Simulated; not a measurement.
# P4Ge2Zn2, r2SCAN: a self-consistent calculation at fixed positions

Program: an electronic-structure code (development build), plane waves with its own PAW datasets. The cell is a known structure type with other elements put in, at an estimated volume. It was generated, and needn't be a real material.

## Input

Lengths are in Å, energies in eV and positions fractional. Keys for the starting density, mixing and convergence are left out.

```yaml
crystal:
  lattice:
    - [0.0, 5.560877, 0.0]
    - [5.560877, 0.0, 0.0]
    - [2.780439, 2.780439, -5.467706]
  atoms:
    - { symbol: P, position: [0.375, 0.389, 0.75] }
    - { symbol: P, position: [0.611, 0.125, 0.25] }
    - { symbol: P, position: [0.875, 0.861, 0.75] }
    - { symbol: P, position: [0.139, 0.625, 0.25] }
    - { symbol: Ge, position: [0.5, 0.5, 0.0] }
    - { symbol: Ge, position: [0.25, 0.75, 0.5] }
    - { symbol: Zn, position: [0.0, 0.0, 0.0] }
    - { symbol: Zn, position: [0.75, 0.25, 0.5] }
kpoints:
  mp_grid: { grid: [4, 4, 4], shift: [0.0, 0.0, 0.5] }
magnetization:
  spin_polarized: false
scf:
  occupations: { method: methfessel_paxton, width: 0.22 }
  lower_state_search: "off"
hamiltonian:
  pseudopotentials: { kind: paw }
  xc: r2scan
basis:
  ecutwfc: 500
```

## Result

- Free energy: -18295.9433 eV per cell, -2286.9929 eV per atom (its zero depends on the PAW datasets)
- Energy extrapolated to zero smearing: -18295.9433 eV per cell
- Valence electrons: 72
- k-points at the start of the run: 11
- Spin: not polarised

Electrons near each atom are the smooth valence density's integral over a sphere (radii in Å: P 1.39, Ge 1.40, Zn 1.40). The spheres may overlap, only waves up to 11 Å⁻¹ are summed, and the values aren't ionic charges.

| Atom | Electrons |
|---|---|
| P 1 | 4.59 |
| P 2 | 4.59 |
| P 3 | 4.59 |
| P 4 | 4.59 |
| Ge 5 | 13.14 |
| Ge 6 | 13.14 |
| Zn 7 | 11.33 |
| Zn 8 | 11.33 |

Long-wave Fourier components of the smooth valence density, as its integral over the cell times exp(-iG·r), in electrons:

| h k l | d, Å | Re | Im |
|---|---|---|---|
| 0 1 0 | 4.957 | -1.95 | 1.95 |
| 1 0 0 | 4.957 | -1.95 | -1.95 |
| 0 1 1 | 4.957 | -1.95 | -1.95 |
| 1 0 1 | 4.957 | -1.95 | 1.95 |
| 1 1 0 | 3.192 | 37.3 | 8.14 |
| 1 1 2 | 3.192 | 37.3 | -8.14 |
| 1 -1 1 | 3.192 | 37.3 | 8.14 |
| 1 -1 -1 | 3.192 | 37.3 | -8.14 |
| 0 1 2 | 3.049 | -0.91 | 0.91 |
| 0 1 -1 | 3.049 | -0.91 | -0.91 |
| 1 0 2 | 3.049 | -0.91 | -0.91 |
| 1 0 -1 | 3.049 | -0.91 | 0.91 |
| 0 2 1 | 2.780 | 28.7 | 0.00 |
| 2 0 1 | 2.780 | 28.7 | 0.00 |

This state isn't known to be the ground state.
